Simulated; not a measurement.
# Be, a composed functional: a self-consistent calculation at fixed positions

Program: an electronic-structure code (development build), plane waves with its own PAW datasets. The cell is a known structure type with other elements put in, at an estimated volume. It was generated, and needn't be a real material.

## Input

Lengths are in Å, energies in eV and positions fractional. Keys for the starting density, mixing and convergence are left out.

```yaml
crystal:
  lattice:
    - [-1.377858, 1.377858, 1.134459]
    - [1.377858, -1.377858, 1.134459]
    - [1.377858, 1.377858, -1.134459]
  atoms:
    - { symbol: Be, position: [0.0, 0.0, 0.0] }
kpoints:
  mp_grid: { grid: [10, 10, 9], shift: [0.5, 0.5, 0.5] }
magnetization:
  spin_polarized: false
scf:
  occupations: { method: fermi_dirac }
  lower_state_search: "off"
hamiltonian:
  pseudopotentials: { kind: paw }
  xc: { exchange: { slater: 0.14, b88: 0.86 }, correlation: lda }
basis:
  ecutwfc: 420
```

## Result

- Free energy: -94.8850 eV per cell, -94.8850 eV per atom (its zero depends on the PAW datasets)
- Energy extrapolated to zero smearing: -94.8816 eV per cell
- Valence electrons: 2
- k-points at the start of the run: 250
- Spin: not polarised

Electrons near each atom are the smooth valence density's integral over a sphere (radii in Å: Be 1.31). The spheres may overlap, only waves up to 11 Å⁻¹ are summed, and the values aren't ionic charges.

| Atom | Electrons |
|---|---|
| Be 1 | 2.21 |

Long-wave Fourier components of the smooth valence density, as its integral over the cell times exp(-iG·r), in electrons:

| h k l | d, Å | Re | Im |
|---|---|---|---|
| 1 -1 0 | 1.949 | 0.05 | 0.00 |
| 0 0 1 | 1.949 | 0.05 | 0.00 |
| 0 1 0 | 1.752 | -0.06 | 0.00 |
| 0 1 -1 | 1.752 | -0.06 | 0.00 |
| 1 0 0 | 1.752 | -0.06 | 0.00 |
| 1 0 -1 | 1.752 | -0.06 | 0.00 |
| 1 -1 -1 | 1.378 | -0.04 | 0.00 |
| 1 -1 1 | 1.378 | -0.04 | 0.00 |
| 1 1 -1 | 1.135 | -0.04 | 0.00 |
| 0 1 1 | 1.083 | -0.02 | 0.00 |
| 0 1 -2 | 1.083 | -0.02 | 0.00 |
| 1 0 -2 | 1.083 | -0.02 | 0.00 |
| 1 -2 0 | 1.083 | -0.02 | 0.00 |
| 1 -2 1 | 1.083 | -0.02 | 0.00 |

This state isn't known to be the ground state.
